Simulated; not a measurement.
# NdBi, r2SCAN: a self-consistent calculation at fixed positions

Program: an electronic-structure code (development build), plane waves with its own PAW datasets. The cell is strained, with displaced atoms. It was generated, and needn't be a real material.

## Input

Lengths are in Å, energies in eV and positions fractional. Keys for the starting density, mixing and convergence are left out.

```yaml
crystal:
  lattice:
    - [0.019643, 3.272843, 3.254175]
    - [3.259646, 0.017971, 3.255847]
    - [3.270099, 3.284968, 0.007518]
  atoms:
    - { symbol: Nd, position: [0.996083, 0.001621, 0.009298] }
    - { symbol: Bi, position: [0.494555, 0.510894, 0.493043] }
kpoints:
  mp_grid: { grid: [5, 5, 5], shift: [0.5, 0.0, 0.5] }
magnetization:
  spin_polarized: false
scf:
  occupations: { method: fermi_dirac }
  lower_state_search: standard
hamiltonian:
  pseudopotentials: { kind: paw }
  xc: r2scan
basis:
  ecutwfc: 500
```

## Result

- Free energy: -19755.6929 eV per cell, -9877.8464 eV per atom (its zero depends on the PAW datasets)
- Energy extrapolated to zero smearing: -19755.5037 eV per cell
- Valence electrons: 29
- k-points at the start of the run: 63
- Spin: not polarised

Electrons near each atom are the smooth valence density's integral over a sphere (radii in Å: Nd 1.40, Bi 1.40). The spheres may overlap, only waves up to 11 Å⁻¹ are summed, and the values aren't ionic charges.

| Atom | Electrons |
|---|---|
| Nd 1 | 11.44 |
| Bi 2 | 13.07 |

Long-wave Fourier components of the smooth valence density, as the integral over the cell of the density times exp(-iG·r), in electrons:

| h k l | d, Å | Re | Im |
|---|---|---|---|
| 1 1 1 | 3.780 | -1.59 | -0.46 |
| 0 0 1 | 3.768 | -1.60 | -0.92 |
| 0 1 0 | 3.753 | -1.57 | 0.59 |
| 1 0 0 | 3.750 | -1.58 | -0.13 |
| 1 0 1 | 3.270 | 15.8 | 0.44 |
| 0 1 1 | 3.255 | 15.8 | -0.70 |
| 1 1 0 | 3.251 | 15.8 | -0.20 |
| 1 1 2 | 2.317 | 9.95 | -0.16 |
| 2 1 1 | 2.308 | 9.91 | 0.15 |
| 1 2 1 | 2.304 | 9.86 | -0.56 |
| 0 1 -1 | 2.304 | 9.85 | -0.40 |
| 1 0 -1 | 2.297 | 9.82 | 0.31 |
| 1 -1 0 | 2.296 | 9.80 | 0.71 |
| 2 1 2 | 1.976 | -1.03 | -0.61 |

This state isn't known to be the ground state. Spin polarisation was switched off, and a magnetic state may lie much lower.
